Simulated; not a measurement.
# S4Sr2Ni2, PBE: a self-consistent calculation at fixed positions

Program: an electronic-structure code (development build), plane waves with its own PAW datasets. The cell is a known structure type with other elements put in, then strained and with its atoms displaced. It was generated, and needn't be a real material.

## Input

Lengths are in Å, energies in eV and positions fractional. Keys for the starting density, mixing and convergence are left out.

```yaml
crystal:
  lattice:
    - [4.350735, -0.00939, -0.039433]
    - [-0.00939, 4.356065, -0.046872]
    - [-0.07916, -0.094094, 8.545646]
  atoms:
    - { symbol: S, position: [0.738975, 0.278456, 0.495425] }
    - { symbol: S, position: [0.293208, 0.755863, 0.519242] }
    - { symbol: S, position: [0.250771, 0.267386, 0.126497] }
    - { symbol: S, position: [0.696968, 0.765355, 0.863102] }
    - { symbol: Sr, position: [0.251752, 0.30276, 0.76854] }
    - { symbol: Sr, position: [0.79081, 0.837424, 0.160275] }
    - { symbol: Ni, position: [0.272933, 0.183346, 0.389636] }
    - { symbol: Ni, position: [0.699736, 0.754318, 0.577895] }
kpoints:
  mp_grid: { grid: [4, 4, 2], shift: [0.5, 0.0, 0.5] }
magnetization:
  spin_polarized: false
scf:
  occupations: { method: fermi_dirac, width: 0.1166 }
  lower_state_search: "off"
hamiltonian:
  pseudopotentials: { kind: paw }
  xc: pbe
basis:
  ecutwfc: 420
```

## Result

- Free energy: -22383.4777 eV per cell, -2797.9347 eV per atom (its zero depends on the PAW datasets)
- Energy extrapolated to zero smearing: -22383.3732 eV per cell
- Valence electrons: 80
- k-points at the start of the run: 16
- Spin: not polarised

Electrons near each atom are the smooth valence density's integral over a sphere (radii in Å: S 1.32, Sr 1.40, Ni 1.38). The spheres may overlap, only waves up to 11 Å⁻¹ are summed, and the values aren't ionic charges.

| Atom | Electrons |
|---|---|
| S 1 | 5.48 |
| S 2 | 5.98 |
| S 3 | 5.37 |
| S 4 | 5.38 |
| Sr 5 | 8.05 |
| Sr 6 | 8.12 |
| Ni 7 | 17.82 |
| Ni 8 | 18.39 |

Long-wave Fourier components of the smooth valence density, as its integral over the cell times exp(-iG·r), in electrons:

| h k l | d, Å | Re | Im |
|---|---|---|---|
| 0 0 1 | 8.543 | -26.1 | -0.89 |
| 0 1 0 | 4.355 | 7.43 | 0.79 |
| 1 0 0 | 4.350 | -8.26 | -0.92 |
| 0 0 2 | 4.271 | 9.63 | -2.75 |
| 0 1 -1 | 3.915 | 8.91 | 6.96 |
| 1 0 -1 | 3.906 | 17.3 | 4.07 |
| 1 0 1 | 3.848 | -3.29 | -2.42 |
| 0 1 1 | 3.846 | -15.1 | -8.50 |
| 1 -1 0 | 3.085 | 33.7 | 1.61 |
| 0 1 -2 | 3.083 | -22.4 | 4.54 |
| 1 0 -2 | 3.076 | -27.2 | 7.52 |
| 1 1 0 | 3.071 | -34.3 | -4.16 |
| 1 0 2 | 3.020 | 19.2 | 6.99 |
| 0 1 2 | 3.017 | 24.7 | 10.6 |

This state isn't known to be the ground state.
